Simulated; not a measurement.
# Pb2Tl4Hf2Se8, a composed functional: a self-consistent calculation at fixed positions

Program: an electronic-structure code (development build), plane waves with its own PAW datasets. The cell is a slab in vacuum. It was generated, and needn't be a real material.

## Input

Lengths are in Å, energies in eV and positions fractional. Keys for the starting density, mixing and convergence are left out.

```yaml
crystal:
  lattice:
    - [6.872672, 0.0, 0.0]
    - [0.222724, 8.339993, 0.0]
    - [0.0, 0.0, 23.24780175]
  atoms:
    - { symbol: Pb, position: [0.773566, 0.558729, 0.37457917] }
    - { symbol: Pb, position: [0.283919, 0.321705, 0.36562597] }
    - { symbol: Tl, position: [0.989029, 0.336087, 0.53158128] }
    - { symbol: Tl, position: [0.956126, 0.829987, 0.53429762] }
    - { symbol: Tl, position: [0.433131, 0.076161, 0.53975617] }
    - { symbol: Tl, position: [0.493581, 0.583308, 0.53428295] }
    - { symbol: Hf, position: [0.759217, 0.085288, 0.37390354] }
    - { symbol: Hf, position: [0.287705, 0.836673, 0.37267998] }
    - { symbol: Se, position: [0.109403, 0.068821, 0.43500383] }
    - { symbol: Se, position: [0.835751, 0.539728, 0.63437403] }
    - { symbol: Se, position: [0.329317, 0.347891, 0.63208569] }
    - { symbol: Se, position: [0.609497, 0.867293, 0.44264028] }
    - { symbol: Se, position: [0.635493, 0.298895, 0.43843808] }
    - { symbol: Se, position: [0.282576, 0.79351, 0.6258514] }
    - { symbol: Se, position: [0.784646, 0.111053, 0.62799306] }
    - { symbol: Se, position: [0.14008, 0.615708, 0.4386745] }
kpoints:
  mp_grid: { grid: [3, 2, 1], shift: [0.5, 0.5, 0.0] }
magnetization:
  spin_polarized: false
scf:
  occupations: { method: gaussian, width: 0.2986 }
  lower_state_search: "off"
hamiltonian:
  pseudopotentials: { kind: paw }
  xc: { exchange: r2scan, correlation: pbe }
efield:
  axis: 3
  dipole_correction: true
  amplitude: 0.281
basis:
  ecutwfc: 500
```

## Result

- Free energy: -144943.9708 eV per cell, -9058.9982 eV per atom (its zero depends on the PAW datasets)
- Energy extrapolated to zero smearing: -144943.5825 eV per cell
- Valence electrons: 260
- k-points at the start of the run: 3
- Spin: not polarised

Electrons near each atom are the smooth valence density's integral over a sphere (radii in Å: Pb 1.40, Tl 1.40, Hf 1.40, Se 1.40). The spheres may overlap, only waves up to 11 Å⁻¹ are summed, and the values aren't ionic charges.

| Atom | Electrons |
|---|---|
| Pb 1 | 11.86 |
| Pb 2 | 11.85 |
| Tl 3 | 11.16 |
| Tl 4 | 11.15 |
| Tl 5 | 11.15 |
| Tl 6 | 11.15 |
| Hf 7 | 23.75 |
| Hf 8 | 23.65 |
| Se 9 | 15.07 |
| Se 10 | 14.59 |
| Se 11 | 14.60 |
| Se 12 | 15.07 |
| Se 13 | 15.15 |
| Se 14 | 14.67 |
| Se 15 | 14.62 |
| Se 16 | 15.03 |

Long-wave Fourier components of the smooth valence density, as its integral over the cell times exp(-iG·r), in electrons:

| h k l | d, Å | Re | Im |
|---|---|---|---|
| 0 0 1 | 23.248 | -207 | -23.3 |
| 0 0 2 | 11.624 | 82.4 | 36.9 |
| 0 1 0 | 8.340 | 16.4 | -1.04 |
| 0 1 1 | 7.850 | -10.5 | -20.5 |
| 0 1 -1 | 7.850 | -17.2 | 19.7 |
| 0 0 3 | 7.749 | 39.6 | -37.1 |
| 1 0 0 | 6.870 | -4.09 | -1.06 |
| 0 1 2 | 6.776 | 2.20 | 31.3 |
| 0 1 -2 | 6.776 | 11.7 | -24.8 |
| 1 0 1 | 6.588 | 2.73 | 4.09 |
| 1 0 -1 | 6.588 | 2.92 | -2.91 |
| 1 0 2 | 5.914 | -1.12 | -3.82 |
| 1 0 -2 | 5.914 | 1.30 | 4.57 |
| 0 0 4 | 5.812 | -95.5 | 26.6 |

This state isn't known to be the ground state.
